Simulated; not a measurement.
# DyBi2, a composed functional: a self-consistent calculation at fixed positions

Program: an electronic-structure code (development build), plane waves with its own PAW datasets. The cell is a known structure type with other elements put in, at an estimated volume. It was generated, and needn't be a real material.

## Input

Lengths are in Å, energies in eV and positions fractional. Keys for the starting density, mixing and convergence are left out.

```yaml
crystal:
  lattice:
    - [0.0, 4.772156, 0.0]
    - [4.772156, 0.0, 0.0]
    - [2.386078, 2.386078, -5.833492]
  atoms:
    - { symbol: Dy, position: [0.0, 0.0, 0.0] }
    - { symbol: Bi, position: [0.75, 0.25, 0.5] }
    - { symbol: Bi, position: [0.25, 0.75, 0.5] }
kpoints:
  mp_grid: { grid: [2, 2, 2], shift: [0, 0, 0] }
magnetization:
  spin_polarized: false
scf:
  occupations: { method: fermi_dirac }
hamiltonian:
  pseudopotentials: { kind: paw }
  xc: { exchange: pbe, correlation: pbe, exx: { coeff: 0.448 } }
basis:
  ecutwfc: 420
```

## Result

The hybrid ran on the mesh above. Its free energy and density were then corrected to a 4×4×3 mesh, by adding the change that a PBE run showed between the two meshes.

- Free energy: -35393.8149 eV per cell, -11797.9383 eV per atom (its zero depends on the PAW datasets)
- Valence electrons: 50
- Spin: not polarised

Electrons near each atom are the smooth valence density's integral over a sphere (radii in Å: Dy 1.40, Bi 1.40). The spheres may overlap, only waves up to 11 Å⁻¹ are summed, and the values aren't ionic charges.

| Atom | Electrons |
|---|---|
| Dy 1 | 17.81 |
| Bi 2 | 12.74 |
| Bi 3 | 12.74 |

Long-wave Fourier components of the smooth valence density, as its integral over the cell times exp(-iG·r), in electrons:

| h k l | d, Å | Re | Im |
|---|---|---|---|
| 0 0 1 | 5.833 | -7.69 | 0.00 |
| 0 1 0 | 4.417 | 15.6 | 0.00 |
| 0 1 1 | 4.417 | 15.6 | 0.00 |
| 1 0 0 | 4.417 | 15.6 | 0.00 |
| 1 0 1 | 4.417 | 15.6 | 0.00 |
| 1 1 1 | 3.374 | -3.96 | -0.01 |
| 1 -1 0 | 3.374 | -3.99 | -0.01 |
| 0 1 2 | 3.015 | 12.9 | 0.00 |
| 0 1 -1 | 3.015 | 12.9 | 0.00 |
| 1 0 2 | 3.015 | 12.9 | 0.01 |
| 1 0 -1 | 3.015 | 12.9 | 0.01 |
| 1 1 0 | 2.921 | 27.9 | 0.01 |
| 1 1 2 | 2.921 | 27.9 | 0.00 |
| 1 -1 1 | 2.921 | 27.9 | 0.01 |

A later search on this cell and these settings reached a lower state, so the state above isn't the ground state.
